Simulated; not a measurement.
# Sn2Cd2Br2S4, PBE: a self-consistent calculation at fixed positions

Program: an electronic-structure code (development build), plane waves with its own PAW datasets. The cell is a known structure type with other elements put in, at an estimated volume. It was generated, and needn't be a real material.

## Input

Lengths are in Å, energies in eV and positions fractional. Keys for the starting density, mixing and convergence are left out.

```yaml
crystal:
  lattice:
    - [0.0, 3.901241, 0.0]
    - [6.420028, -1.950621, 0.0]
    - [0.185733, 0.0, -9.586067]
  atoms:
    - { symbol: Sn, position: [0.28673, 0.57346, 0.31185] }
    - { symbol: Sn, position: [0.71327, 0.42654, 0.68815] }
    - { symbol: Cd, position: [0.0, 0.0, 0.0] }
    - { symbol: Cd, position: [0.0, 0.0, 0.5] }
    - { symbol: Br, position: [0.36487, 0.72974, 0.92411] }
    - { symbol: Br, position: [0.63513, 0.27026, 0.07589] }
    - { symbol: S, position: [0.35424, 0.70848, 0.54971] }
    - { symbol: S, position: [0.64576, 0.29152, 0.45029] }
    - { symbol: S, position: [0.91539, 0.83078, 0.25877] }
    - { symbol: S, position: [0.08461, 0.16922, 0.74123] }
kpoints:
  mp_grid: { grid: [5, 3, 2], shift: [0.0, 0.0, 0.0] }
magnetization:
  spin_polarized: false
scf:
  occupations: { method: fermi_dirac }
  lower_state_search: "off"
hamiltonian:
  pseudopotentials: { kind: paw }
  xc: pbe
basis:
  ecutwfc: 420
```

## Result

- Free energy: -37736.4962 eV per cell, -3773.6496 eV per atom (its zero depends on the PAW datasets)
- Energy extrapolated to zero smearing: -37736.4332 eV per cell
- Valence electrons: 106
- k-points at the start of the run: 16
- Spin: not polarised

Electrons near each atom are the smooth valence density's integral over a sphere (radii in Å: Sn 1.40, Cd 1.40, Br 1.40, S 1.32). The spheres may overlap, only waves up to 11 Å⁻¹ are summed, and the values aren't ionic charges.

| Atom | Electrons |
|---|---|
| Sn 1 | 12.13 |
| Sn 2 | 12.13 |
| Cd 3 | 18.66 |
| Cd 4 | 18.70 |
| Br 5 | 6.08 |
| Br 6 | 6.08 |
| S 7 | 5.32 |
| S 8 | 5.32 |
| S 9 | 5.31 |
| S 10 | 5.31 |

Long-wave Fourier components of the smooth valence density, as its integral over the cell times exp(-iG·r), in electrons:

| h k l | d, Å | Re | Im |
|---|---|---|---|
| 0 0 1 | 9.586 | -9.58 | 0.00 |
| 0 1 0 | 6.419 | 15.3 | 0.00 |
| 0 1 1 | 5.382 | 18.3 | 0.00 |
| 0 1 -1 | 5.286 | -1.28 | 0.00 |
| 0 0 2 | 4.793 | 22.3 | 0.00 |
| 0 1 2 | 3.877 | 28.2 | 0.00 |
| 0 1 -2 | 3.805 | 46.4 | 0.00 |
| 1 0 0 | 3.733 | 22.5 | 0.00 |
| 1 -1 0 | 3.733 | 22.5 | 0.00 |
| 1 0 1 | 3.485 | -8.15 | 0.00 |
| 1 -1 -1 | 3.485 | -8.15 | 0.00 |
| 1 0 -1 | 3.472 | 9.64 | 0.00 |
| 1 -1 1 | 3.472 | 9.64 | 0.00 |
| 0 2 0 | 3.209 | 23.9 | 0.00 |

This state isn't known to be the ground state.
